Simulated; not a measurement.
# Pd2Cd3, PBEsol: a self-consistent calculation at fixed positions

Program: an electronic-structure code (development build), plane waves with its own PAW datasets. The cell is a crystal's, with a point defect. It was generated, and needn't be a real material.

## Input

Lengths are in Å, energies in eV and positions fractional. Keys for the starting density, mixing and convergence are left out.

```yaml
crystal:
  lattice:
    - [-3.239853, 3.222366, 2.73135]
    - [3.23095, -3.260648, 2.764975]
    - [3.109866, 3.130661, -2.775166]
  atoms:
    - { symbol: Pd, position: [0.248403, 0.263255, 0.025101] }
    - { symbol: Pd, position: [0.765983, 0.74836, 0.003328] }
    - { symbol: Cd, position: [0.683466, 0.188318, 0.84102] }
    - { symbol: Cd, position: [0.154723, 0.325334, 0.48569] }
    - { symbol: Cd, position: [0.372826, 0.887784, 0.20713] }
kpoints:
  mp_grid: { grid: [4, 4, 4], shift: [0.5, 0.0, 0.5] }
magnetization:
  spin_polarized: false
scf:
  occupations: { method: fermi_dirac }
  lower_state_search: "off"
hamiltonian:
  pseudopotentials: { kind: paw }
  xc: pbesol
basis:
  ecutwfc: 420
```

## Result

- Free energy: -38365.4728 eV per cell, -7673.0946 eV per atom (its zero depends on the PAW datasets)
- Energy extrapolated to zero smearing: -38365.4456 eV per cell
- Valence electrons: 96
- k-points at the start of the run: 32
- Spin: not polarised

Electrons near each atom are the smooth valence density's integral over a sphere (radii in Å: Pd 1.40, Cd 1.40). The spheres may overlap, only waves up to 11 Å⁻¹ are summed, and the values aren't ionic charges.

| Atom | Electrons |
|---|---|
| Pd 1 | 17.33 |
| Pd 2 | 17.31 |
| Cd 3 | 18.80 |
| Cd 4 | 18.79 |
| Cd 5 | 18.77 |

Long-wave Fourier components of the smooth valence density, as its integral over the cell times exp(-iG·r), in electrons:

| h k l | d, Å | Re | Im |
|---|---|---|---|
| 1 -1 0 | 4.580 | 4.45 | 12.2 |
| 0 0 1 | 4.396 | 25.9 | -6.08 |
| 0 1 -1 | 4.184 | -6.78 | 14.9 |
| 1 0 -1 | 4.159 | 12.6 | 13.6 |
| 0 1 0 | 4.144 | 9.58 | -18.5 |
| 1 0 0 | 4.127 | -7.01 | -10.0 |
| 1 -1 1 | 3.174 | 6.47 | -14.0 |
| 1 -1 -1 | 3.168 | 5.76 | -11.8 |
| 1 1 -1 | 2.748 | 15.4 | -6.34 |
| 1 -2 1 | 2.567 | 21.5 | 2.56 |
| 1 -2 0 | 2.556 | -28.8 | -4.10 |
| 2 -1 -1 | 2.550 | -20.5 | -0.42 |
| 2 -1 0 | 2.543 | 27.5 | -0.43 |
| 0 1 -2 | 2.504 | -28.5 | -10.4 |

This state isn't known to be the ground state.
